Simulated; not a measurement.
# S2TlCo2, r2SCAN +U: a self-consistent calculation at fixed positions

Program: an electronic-structure code (development build), plane waves with its own PAW datasets. The cell is strained, with displaced atoms. It was generated, and needn't be a real material.

## Input

Lengths are in Å, energies in eV and positions fractional. Keys for the starting density, mixing and convergence are left out.

```yaml
crystal:
  lattice:
    - [0.002016, 3.75126, 0.00779]
    - [3.7167, 0.002016, 0.003949]
    - [1.85252, 1.863148, -6.446626]
  atoms:
    - { symbol: S, position: [0.358585, 0.278527, 0.340714] }
    - { symbol: S, position: [0.666363, 0.667325, 0.691109] }
    - { symbol: Tl, position: [0.963162, 0.033317, 0.045318] }
    - { symbol: Co, position: [0.751047, 0.234161, 0.494958] }
    - { symbol: Co, position: [0.290757, 0.73941, 0.468259] }
kpoints:
  mp_grid: { grid: [5, 5, 3], shift: [0.5, 0.5, 0.5] }
magnetization:
  spin_polarized: true
scf:
  occupations: { method: fermi_dirac }
hamiltonian:
  pseudopotentials: { kind: paw }
  xc: r2scan
  hubbard:
    projectors: all-electron-ortho-atomic
    sites: [{ species: Co, l: d, u_eff: 2.19 }]
basis:
  ecutwfc: 500
```

## Result

- Free energy: -23531.6736 eV per cell, -4706.3347 eV per atom (its zero depends on the PAW datasets)
- Energy extrapolated to zero smearing: -23531.6595 eV per cell
- Valence electrons: 59
- k-points at the start of the run: 38
- Spin: collinear
- Total spin moment of the cell: about -0.2 μB

Electrons near each atom are the smooth valence density's integral over a sphere (radii in Å: S 1.32, Tl 1.40, Co 1.39). The spheres may overlap, only waves up to 11 Å⁻¹ are summed, and the values aren't ionic charges. The spin moments are the program's own, from other spheres that don't overlap.

| Atom | Electrons | Spin moment, μB |
|---|---|---|
| S 1 | 6.26 | -0.01 |
| S 2 | 5.56 | -0.01 |
| Tl 3 | 11.17 | 0.00 |
| Co 4 | 17.35 | -1.73 |
| Co 5 | 17.45 | 1.53 |

Long-wave Fourier components of the smooth valence density, as the integral over the cell of the density times exp(-iG·r), in electrons:

| h k l | d, Å | Re | Im |
|---|---|---|---|
| 0 0 1 | 6.452 | -25.1 | -6.21 |
| 1 0 0 | 3.606 | 0.69 | 2.60 |
| 1 0 1 | 3.598 | 6.05 | 0.15 |
| 0 1 0 | 3.574 | 6.10 | -2.02 |
| 0 1 1 | 3.570 | 4.27 | -3.80 |
| 0 0 2 | 3.226 | 27.8 | 2.59 |
| 1 0 -1 | 2.833 | 15.3 | 2.06 |
| 1 0 2 | 2.821 | 11.7 | -3.39 |
| 0 1 -1 | 2.815 | 8.48 | 1.80 |
| 0 1 2 | 2.809 | 5.63 | -5.73 |
| 1 1 1 | 2.642 | -13.6 | -3.12 |
| 1 -1 0 | 2.639 | -13.6 | 6.49 |
| 1 1 0 | 2.449 | 25.7 | -1.15 |
| 1 -1 -1 | 2.444 | 24.2 | -3.42 |

This state isn't known to be the ground state.
